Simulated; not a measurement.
# Ca2Sb, a composed functional: a self-consistent calculation at fixed positions

Program: an electronic-structure code (development build), plane waves with its own PAW datasets. The cell is a known structure type with other elements put in, then strained and with its atoms displaced. It was generated, and needn't be a real material.

## Input

Lengths are in Å, energies in eV and positions fractional. Keys for the starting density, mixing and convergence are left out.

```yaml
crystal:
  lattice:
    - [-0.045653, 3.713027, 3.659385]
    - [3.753511, -0.019345, 3.633076]
    - [3.738108, 3.671315, -0.003941]
  atoms:
    - { symbol: Ca, position: [0.207798, 0.268086, 0.249832] }
    - { symbol: Ca, position: [0.746397, 0.744048, 0.752666] }
    - { symbol: Sb, position: [2.9e-05, 0.018111, 0.980328] }
kpoints:
  mp_grid: { grid: [4, 4, 4], shift: [0.5, 0.0, 0.5] }
magnetization:
  spin_polarized: false
scf:
  occupations: { method: fermi_dirac, width: 0.0227 }
  lower_state_search: "off"
hamiltonian:
  pseudopotentials: { kind: paw }
  xc: { exchange: r2scan, correlation: pbe }
basis:
  ecutwfc: 500
```

## Result

- Free energy: -10145.0657 eV per cell, -3381.6886 eV per atom (its zero depends on the PAW datasets)
- Energy extrapolated to zero smearing: -10145.0642 eV per cell
- Valence electrons: 35
- k-points at the start of the run: 32
- Spin: not polarised

Electrons near each atom are the smooth valence density's integral over a sphere (radii in Å: Ca 1.40, Sb 1.40). The spheres may overlap, only waves up to 11 Å⁻¹ are summed, and the values aren't ionic charges.

| Atom | Electrons |
|---|---|
| Ca 1 | 8.39 |
| Ca 2 | 8.38 |
| Sb 3 | 13.25 |

Long-wave Fourier components of the smooth valence density, as its integral over the cell times exp(-iG·r), in electrons:

| h k l | d, Å | Re | Im |
|---|---|---|---|
| 1 0 0 | 4.322 | 13.1 | 0.24 |
| 0 1 0 | 4.281 | 10.2 | -1.25 |
| 0 0 1 | 4.258 | 11.3 | 1.40 |
| 1 1 1 | 4.253 | 10.5 | 0.03 |
| 0 1 1 | 3.768 | -2.35 | 0.71 |
| 1 0 1 | 3.701 | -2.23 | -0.44 |
| 1 1 0 | 3.648 | -2.35 | -2.55 |
| 1 -1 0 | 2.662 | 17.6 | 2.70 |
| 1 0 -1 | 2.632 | 17.6 | 0.53 |
| 1 1 2 | 2.619 | 17.6 | 1.93 |
| 1 2 1 | 2.611 | 17.6 | -0.22 |
| 2 1 1 | 2.606 | 17.3 | 2.41 |
| 0 1 -1 | 2.591 | 17.3 | -2.12 |
| 1 -1 -1 | 2.278 | 5.07 | -0.37 |

This state isn't known to be the ground state.
